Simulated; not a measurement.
# F11Hf2VNa, PBEsol +U: a self-consistent calculation at fixed positions

Program: an electronic-structure code (development build), plane waves with its own PAW datasets. The cell is disordered. It was generated, and needn't be a real material.

## Input

Lengths are in Å, energies in eV and positions fractional. Keys for the starting density, mixing and convergence are left out.

```yaml
crystal:
  lattice:
    - [7.284205, -0.590095, 0.491127]
    - [-1.637628, 6.124339, -0.697701]
    - [0.97308, 0.020415, 5.61275]
  atoms:
    - { symbol: F, position: [0.213039, 0.755776, 0.116649] }
    - { symbol: F, position: [0.372875, 0.948597, 0.67407] }
    - { symbol: Hf, position: [0.172261, 0.162469, 0.054554] }
    - { symbol: Hf, position: [0.726745, 0.686854, 0.02356] }
    - { symbol: V, position: [0.403604, 0.546547, 0.617733] }
    - { symbol: F, position: [0.297334, 0.04672, 0.423869] }
    - { symbol: F, position: [0.689742, 0.259918, 0.807725] }
    - { symbol: F, position: [0.413188, 0.815408, 0.30775] }
    - { symbol: F, position: [0.799016, 0.807388, 0.490286] }
    - { symbol: F, position: [0.118523, 0.74476, 0.794777] }
    - { symbol: F, position: [0.590581, 0.942727, 0.797179] }
    - { symbol: F, position: [0.963559, 0.433874, 0.768011] }
    - { symbol: Na, position: [0.697496, 0.21972, 0.325581] }
    - { symbol: F, position: [0.946759, 0.63646, 0.56089] }
    - { symbol: F, position: [0.031381, 0.048265, 0.53785] }
kpoints:
  mp_grid: { grid: [3, 3, 3], shift: [0.0, 0.5, 0.5] }
magnetization:
  spin_polarized: false
scf:
  occupations: { method: fermi_dirac }
  lower_state_search: "off"
hamiltonian:
  pseudopotentials: { kind: paw }
  xc: pbesol
  hubbard:
    projectors: all-electron-ortho-atomic
    sites: [{ species: V, l: d, u_eff: 4.76 }]
basis:
  ecutwfc: 420
```

## Result

- Free energy: -44330.0290 eV per cell, -2955.3353 eV per atom (its zero depends on the PAW datasets)
- Energy extrapolated to zero smearing: -44329.7812 eV per cell
- Valence electrons: 151
- k-points at the start of the run: 14
- Spin: not polarised

Electrons near each atom are the smooth valence density's integral over a sphere (radii in Å: F 0.96, Hf 1.40, V 1.40, Na 1.40). The spheres may overlap, only waves up to 11 Å⁻¹ are summed, and the values aren't ionic charges.

| Atom | Electrons |
|---|---|
| F 1 | 6.50 |
| F 2 | 6.54 |
| Hf 3 | 23.23 |
| Hf 4 | 23.23 |
| V 5 | 11.34 |
| F 6 | 6.52 |
| F 7 | 6.53 |
| F 8 | 6.53 |
| F 9 | 6.51 |
| F 10 | 6.52 |
| F 11 | 6.53 |
| F 12 | 6.51 |
| Na 13 | 8.12 |
| F 14 | 6.50 |
| F 15 | 6.50 |

Eigenvalues of the Hubbard occupation matrices (for one spin):

- V 5 3d: 0.02 0.03 0.03 0.78 0.91

Long-wave Fourier components of the smooth valence density, as its integral over the cell times exp(-iG·r), in electrons:

| h k l | d, Å | Re | Im |
|---|---|---|---|
| 1 0 0 | 6.750 | 2.81 | -3.41 |
| 0 1 0 | 5.981 | 13.3 | 18.7 |
| 0 0 1 | 5.521 | 12.8 | 10.7 |
| 1 -1 0 | 5.409 | 14.8 | -12.9 |
| 1 0 1 | 4.764 | 1.27 | 4.95 |
| 1 -1 1 | 4.394 | 20.0 | -17.5 |
| 0 1 -1 | 4.216 | 1.69 | 9.27 |
| 0 1 1 | 3.914 | -8.16 | -12.3 |
| 1 0 -1 | 3.909 | 10.6 | 1.44 |
| 1 1 0 | 3.904 | -16.2 | -27.7 |
| 1 -1 -1 | 3.488 | 22.8 | 10.1 |
| 2 -1 0 | 3.444 | 11.3 | -12.6 |
| 2 0 0 | 3.375 | -28.4 | -12.7 |
| 2 -1 1 | 3.311 | 9.35 | -2.39 |

This state isn't known to be the ground state.
